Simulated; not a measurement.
# Pd2Nb2O8, r2SCAN with spin-orbit coupling: a self-consistent calculation at fixed positions

Program: an electronic-structure code (development build), plane waves with its own PAW datasets. The cell is a known structure type with other elements put in, at an estimated volume. It was generated, and needn't be a real material.

## Input

Lengths are in Å, energies in eV and positions fractional. Keys for the starting density, mixing and convergence are left out.

```yaml
crystal:
  lattice:
    - [5.008426, 0.0, 0.0]
    - [0.0, 5.62545, 0.0]
    - [-0.004876, 0.0, 4.652258]
  atoms:
    - { symbol: Pd, position: [0.25, 0.6687, 0.5] }
    - { symbol: Pd, position: [0.75, 0.3313, 0.5] }
    - { symbol: Nb, position: [0.25, 0.1824, 0.0] }
    - { symbol: Nb, position: [0.75, 0.8176, 0.0] }
    - { symbol: O, position: [0.919, 0.116, 0.767] }
    - { symbol: O, position: [0.581, 0.116, 0.233] }
    - { symbol: O, position: [0.081, 0.884, 0.233] }
    - { symbol: O, position: [0.419, 0.884, 0.767] }
    - { symbol: O, position: [0.418, 0.384, 0.738] }
    - { symbol: O, position: [0.082, 0.384, 0.262] }
    - { symbol: O, position: [0.582, 0.616, 0.262] }
    - { symbol: O, position: [0.918, 0.616, 0.738] }
kpoints:
  mp_grid: { grid: [4, 3, 4], shift: [0.5, 0.0, 0.5] }
magnetization:
  noncollinear: true
  spin_orbit: true
scf:
  occupations: { method: fermi_dirac }
hamiltonian:
  pseudopotentials: { kind: paw_fr }
  xc: r2scan
basis:
  ecutwfc: 500
```

## Result

- Free energy: -27621.7298 eV per cell, -2301.8108 eV per atom (its zero depends on the PAW datasets)
- Energy extrapolated to zero smearing: -27621.6282 eV per cell
- Valence electrons: 110
- k-points at the start of the run: 16
- Spin: spinor wavefunctions, with every site's spin moment under 0.01 μB

Electrons near each atom are the smooth valence density's integral over a sphere (radii in Å: Pd 1.40, Nb 1.40, O 0.95). The spheres may overlap, only waves up to 11 Å⁻¹ are summed, and the values aren't ionic charges.

| Atom | Electrons |
|---|---|
| Pd 1 | 17.80 |
| Pd 2 | 17.80 |
| Nb 3 | 12.05 |
| Nb 4 | 12.05 |
| O 5 | 5.79 |
| O 6 | 5.79 |
| O 7 | 5.79 |
| O 8 | 5.79 |
| O 9 | 5.79 |
| O 10 | 5.79 |
| O 11 | 5.79 |
| O 12 | 5.79 |

Long-wave Fourier components of the smooth valence density, as its integral over the cell times exp(-iG·r), in electrons:

| h k l | d, Å | Re | Im |
|---|---|---|---|
| 0 1 0 | 5.625 | -6.58 | 0.00 |
| 0 0 1 | 4.652 | -9.78 | 0.00 |
| 1 1 0 | 3.741 | 8.25 | 0.00 |
| 1 -1 0 | 3.741 | -8.25 | 0.00 |
| 0 1 1 | 3.585 | 21.6 | 0.00 |
| 0 1 -1 | 3.585 | 21.6 | 0.00 |
| 1 1 -1 | 2.916 | -30.1 | 0.00 |
| 1 -1 -1 | 2.916 | 30.1 | 0.00 |
| 1 1 1 | 2.914 | -30.0 | 0.00 |
| 1 -1 1 | 2.914 | 30.0 | 0.00 |
| 0 2 0 | 2.813 | -15.7 | 0.00 |
| 2 0 0 | 2.504 | -14.0 | 0.00 |
| 1 2 0 | 2.452 | -9.22 | 0.00 |
| 1 -2 0 | 2.452 | 9.22 | 0.00 |

A later search on this cell and these settings reached a state 5.2 meV per atom lower, so the state above isn't the ground state.
